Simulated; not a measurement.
# La2Sb2Au2, a composed functional: a self-consistent calculation at fixed positions

Program: an electronic-structure code (development build), plane waves with its own PAW datasets. The cell is a known structure type with other elements put in, at an estimated volume. It was generated, and needn't be a real material.

## Input

Lengths are in Å, energies in eV and positions fractional. Keys for the starting density, mixing and convergence are left out.

```yaml
crystal:
  lattice:
    - [2.400518, 4.157818, 0.0]
    - [-2.400518, 4.157818, 0.0]
    - [0.0, 0.0, 7.628923]
  atoms:
    - { symbol: La, position: [0.0, 0.0, 0.0012] }
    - { symbol: La, position: [0.0, 0.0, 0.5012] }
    - { symbol: Sb, position: [0.3333, 0.3334, 0.298] }
    - { symbol: Sb, position: [0.6666, 0.6667, 0.798] }
    - { symbol: Au, position: [0.3333, 0.3334, 0.7] }
    - { symbol: Au, position: [0.6666, 0.6667, 0.2] }
kpoints:
  mp_grid: { grid: [3, 3, 1], shift: [0, 0, 0] }
magnetization:
  spin_polarized: false
scf:
  occupations: { method: cold, width: 0.0248 }
hamiltonian:
  pseudopotentials: { kind: paw }
  xc:
    exchange: pbe
    correlation: pbe
    exx: { coeff: 0.344, omega: 0.113 }
basis:
  ecutwfc: 420
```

## Result

The hybrid ran on the mesh above. Its free energy and density were then corrected to a 4×4×3 mesh, by adding the change that a PBE run showed between the two meshes.

- Free energy: -51805.7550 eV per cell, -8634.2925 eV per atom (its zero depends on the PAW datasets)
- Valence electrons: 90
- k-points at the start of the run: 4
- Spin: not polarised

Electrons near each atom are the smooth valence density's integral over a sphere (radii in Å: La 1.40, Sb 1.40, Au 1.40). The spheres may overlap, only waves up to 11 Å⁻¹ are summed, and the values aren't ionic charges.

| Atom | Electrons |
|---|---|
| La 1 | 8.19 |
| La 2 | 8.19 |
| Sb 3 | 13.22 |
| Sb 4 | 13.22 |
| Au 5 | 17.94 |
| Au 6 | 17.94 |

Long-wave Fourier components of the smooth valence density, as the integral over the cell of the density times exp(-iG·r), in electrons:

| h k l | d, Å | Re | Im |
|---|---|---|---|
| 0 1 0 | 4.158 | -13.5 | 0.01 |
| 1 0 0 | 4.158 | -13.5 | -0.01 |
| 1 1 0 | 4.158 | -13.5 | 0.00 |
| 0 0 2 | 3.814 | -28.9 | -4.63 |
| 0 1 1 | 3.651 | 5.44 | 12.6 |
| 0 1 -1 | 3.651 | -5.43 | 12.6 |
| 1 0 1 | 3.651 | 5.43 | 12.6 |
| 1 0 -1 | 3.651 | -5.44 | 12.6 |
| 1 1 1 | 3.651 | -5.44 | -12.6 |
| 1 1 -1 | 3.651 | 5.44 | -12.6 |
| 0 1 2 | 2.811 | 22.7 | 1.61 |
| 0 1 -2 | 2.811 | 22.7 | -1.62 |
| 1 0 2 | 2.811 | 22.7 | 1.62 |
| 1 0 -2 | 2.811 | 22.7 | -1.61 |

This state isn't known to be the ground state.
